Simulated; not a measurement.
# Sn2In2Sr3, a composed functional: a self-consistent calculation at fixed positions

Program: an electronic-structure code (development build), plane waves with its own PAW datasets. The cell is a known structure type with other elements put in, then strained and with its atoms displaced. It was generated, and needn't be a real material.

## Input

Lengths are in Å, energies in eV and positions fractional. Keys for the starting density, mixing and convergence are left out.

```yaml
crystal:
  lattice:
    - [0.054317, -0.00531, 5.175694]
    - [4.679081, 0.040042, 0.049054]
    - [2.401142, 10.132755, -2.573951]
  atoms:
    - { symbol: Sn, position: [0.300822, 0.679414, 0.688577] }
    - { symbol: Sn, position: [0.594036, 0.365625, 0.267948] }
    - { symbol: In, position: [0.431044, 0.092003, 0.846747] }
    - { symbol: In, position: [0.576038, 0.933581, 0.131455] }
    - { symbol: Sr, position: [0.020656, 0.44494, 0.034769] }
    - { symbol: Sr, position: [0.227515, 0.739938, 0.379488] }
    - { symbol: Sr, position: [0.769109, 0.179621, 0.620113] }
kpoints:
  mp_grid: { grid: [4, 4, 2], shift: [0.5, 0.0, 0.0] }
magnetization:
  spin_polarized: false
scf:
  occupations: { method: fermi_dirac }
  lower_state_search: "off"
hamiltonian:
  pseudopotentials: { kind: paw }
  xc: { exchange: { b88: 0.58, slater: 0.42 }, correlation: pbe }
basis:
  ecutwfc: 420
```

## Result

- Free energy: -33434.3839 eV per cell, -4776.3406 eV per atom (its zero depends on the PAW datasets)
- Energy extrapolated to zero smearing: -33434.3352 eV per cell
- Valence electrons: 84
- k-points at the start of the run: 16
- Spin: not polarised

Electrons near each atom are the smooth valence density's integral over a sphere (radii in Å: Sn 1.40, In 1.40, Sr 1.40). The spheres may overlap, only waves up to 11 Å⁻¹ are summed, and the values aren't ionic charges.

| Atom | Electrons |
|---|---|
| Sn 1 | 12.31 |
| Sn 2 | 12.38 |
| In 3 | 11.50 |
| In 4 | 11.59 |
| Sr 5 | 7.97 |
| Sr 6 | 8.02 |
| Sr 7 | 8.00 |

Long-wave Fourier components of the smooth valence density, as its integral over the cell times exp(-iG·r), in electrons:

| h k l | d, Å | Re | Im |
|---|---|---|---|
| 0 0 1 | 10.109 | 4.50 | -1.83 |
| 0 0 2 | 5.054 | -16.4 | -9.05 |
| 1 0 -1 | 5.016 | -17.2 | -0.28 |
| 1 0 0 | 5.010 | -22.8 | -4.92 |
| 0 1 1 | 4.575 | 4.26 | 0.80 |
| 0 1 0 | 4.540 | 1.90 | -1.34 |
| 1 0 -2 | 4.109 | 8.00 | 3.56 |
| 1 0 1 | 4.100 | 8.86 | 6.05 |
| 0 1 2 | 3.874 | 5.59 | 0.23 |
| 0 1 -1 | 3.812 | 7.04 | -11.1 |
| 1 1 0 | 3.507 | 6.35 | 6.90 |
| 1 -1 -1 | 3.434 | 4.55 | 5.22 |
| 0 0 3 | 3.370 | 7.56 | -1.33 |
| 1 1 1 | 3.325 | -26.7 | -2.73 |

This state isn't known to be the ground state.
